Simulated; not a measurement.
# CeIr2Si2, PBE0: a self-consistent calculation at fixed positions

Program: an electronic-structure code (development build), plane waves with its own PAW datasets. The cell is strained, with displaced atoms. It was generated, and needn't be a real material.

## Input

Lengths are in Å, energies in eV and positions fractional. Keys for the starting density, mixing and convergence are left out.

```yaml
crystal:
  lattice:
    - [-0.044012, 4.065863, -0.059633]
    - [4.011001, -0.044012, 0.113136]
    - [1.842778, 2.085096, -4.937526]
  atoms:
    - { symbol: Ce, position: [0.995228, 0.99408, 0.005869] }
    - { symbol: Ir, position: [0.697837, 0.245833, 0.531182] }
    - { symbol: Ir, position: [0.239944, 0.762943, 0.524186] }
    - { symbol: Si, position: [0.380555, 0.440987, 0.244745] }
    - { symbol: Si, position: [0.595044, 0.638867, 0.776707] }
kpoints:
  mp_grid: { grid: [3, 3, 2], shift: [0, 0, 0] }
magnetization:
  spin_polarized: false
scf:
  occupations: { method: fermi_dirac }
hamiltonian:
  pseudopotentials: { kind: paw }
  xc: pbe0
basis:
  ecutwfc: 420
```

## Result

The hybrid ran on the mesh above. Its free energy and density were then corrected to a 5×5×4 mesh, by adding the change that a PBE run showed between the two meshes.

- Free energy: -31723.8224 eV per cell, -6344.7645 eV per atom (its zero depends on the PAW datasets)
- Valence electrons: 54
- k-points at the start of the run: 10
- Spin: not polarised

Electrons near each atom are the smooth valence density's integral over a sphere (radii in Å: Ce 1.40, Ir 1.40, Si 1.40). The spheres may overlap, only waves up to 11 Å⁻¹ are summed, and the values aren't ionic charges.

| Atom | Electrons |
|---|---|
| Ce 1 | 9.32 |
| Ir 2 | 16.35 |
| Ir 3 | 16.40 |
| Si 4 | 4.07 |
| Si 5 | 4.30 |

Long-wave Fourier components of the smooth valence density, as its integral over the cell times exp(-iG·r), in electrons:

| h k l | d, Å | Re | Im |
|---|---|---|---|
| 0 0 1 | 4.957 | -18.6 | 4.48 |
| 1 0 1 | 3.799 | 6.45 | -0.01 |
| 0 1 0 | 3.788 | 4.71 | 0.98 |
| 1 0 0 | 3.723 | 0.29 | -0.65 |
| 0 1 1 | 3.644 | 3.15 | 0.89 |
| 1 -1 0 | 2.882 | -12.8 | -3.63 |
| 1 1 1 | 2.824 | -12.9 | -0.24 |
| 0 1 -1 | 2.622 | 2.68 | -0.05 |
| 1 0 2 | 2.601 | 2.68 | 0.03 |
| 1 -1 1 | 2.560 | 19.9 | 0.71 |
| 1 0 -1 | 2.529 | 6.00 | 1.22 |
| 0 1 2 | 2.482 | 3.65 | -0.39 |
| 0 0 2 | 2.478 | 16.6 | -5.48 |
| 1 1 0 | 2.475 | 18.5 | 2.75 |

This state isn't known to be the ground state.
